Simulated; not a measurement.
# Cu4BaAs2, PBE: a self-consistent calculation at fixed positions

Program: an electronic-structure code (development build), plane waves with its own PAW datasets. The cell is a slab in vacuum. It was generated, and needn't be a real material.

## Input

Lengths are in Å, energies in eV and positions fractional. Keys for the starting density, mixing and convergence are left out.

```yaml
crystal:
  lattice:
    - [8.565148, 0.0, 0.0]
    - [0.022434, -4.250013, 0.0]
    - [0.0, 0.0, 19.96708067]
  atoms:
    - { symbol: Cu, position: [0.349477, 0.775326, 0.53099516], spin: 1.0 }
    - { symbol: Cu, position: [0.547161, 0.825474, 0.42570069], spin: 1.0 }
    - { symbol: Cu, position: [0.286875, 0.303246, 0.46055578], spin: 1.0 }
    - { symbol: Cu, position: [0.606479, 0.308156, 0.50141259], spin: 1.0 }
    - { symbol: Ba, position: [0.939218, 0.805969, 0.48476383] }
    - { symbol: As, position: [0.631061, 0.7929, 0.5678716] }
    - { symbol: As, position: [0.153796, 0.326137, 0.57429931] }
kpoints:
  mp_grid: { grid: [2, 4, 1], shift: [0.5, 0.0, 0.0] }
magnetization:
  spin_polarized: true
scf:
  occupations: { method: fermi_dirac }
hamiltonian:
  pseudopotentials: { kind: paw }
  xc: pbe
efield:
  axis: 3
  dipole_correction: true
basis:
  ecutwfc: 420
```

## Result

- Free energy: -42159.3798 eV per cell, -6022.7685 eV per atom (its zero depends on the PAW datasets)
- Energy extrapolated to zero smearing: -42159.2728 eV per cell
- Valence electrons: 116
- k-points at the start of the run: 4
- Spin: collinear, with every site's spin moment under 0.01 μB

Electrons near each atom are the smooth valence density's integral over a sphere (radii in Å: Cu 1.40, Ba 1.40, As 1.40). The spheres may overlap, only waves up to 11 Å⁻¹ are summed, and the values aren't ionic charges.

| Atom | Electrons |
|---|---|
| Cu 1 | 18.30 |
| Cu 2 | 18.13 |
| Cu 3 | 18.23 |
| Cu 4 | 18.35 |
| Ba 5 | 7.37 |
| As 6 | 13.91 |
| As 7 | 13.79 |

Long-wave Fourier components of the smooth valence density, as its integral over the cell times exp(-iG·r), in electrons:

| h k l | d, Å | Re | Im |
|---|---|---|---|
| 0 0 1 | 19.967 | -109 | 2.68 |
| 0 0 2 | 9.983 | 89.5 | -4.54 |
| 1 0 0 | 8.565 | -40.6 | -14.1 |
| 1 0 1 | 7.871 | 40.3 | 19.2 |
| 1 0 -1 | 7.871 | 36.3 | 7.86 |
| 0 0 3 | 6.656 | -62.6 | 5.11 |
| 1 0 2 | 6.501 | -35.1 | -21.3 |
| 1 0 -2 | 6.501 | -28.6 | -2.31 |
| 1 0 3 | 5.255 | 26.0 | 19.3 |
| 1 0 -3 | 5.255 | 19.7 | -1.08 |
| 0 0 4 | 4.992 | 34.4 | -4.46 |
| 1 0 4 | 4.313 | -14.9 | -13.4 |
| 1 0 -4 | 4.313 | -11.5 | 1.79 |
| 2 0 0 | 4.282 | -3.82 | -21.8 |

This state isn't known to be the ground state.
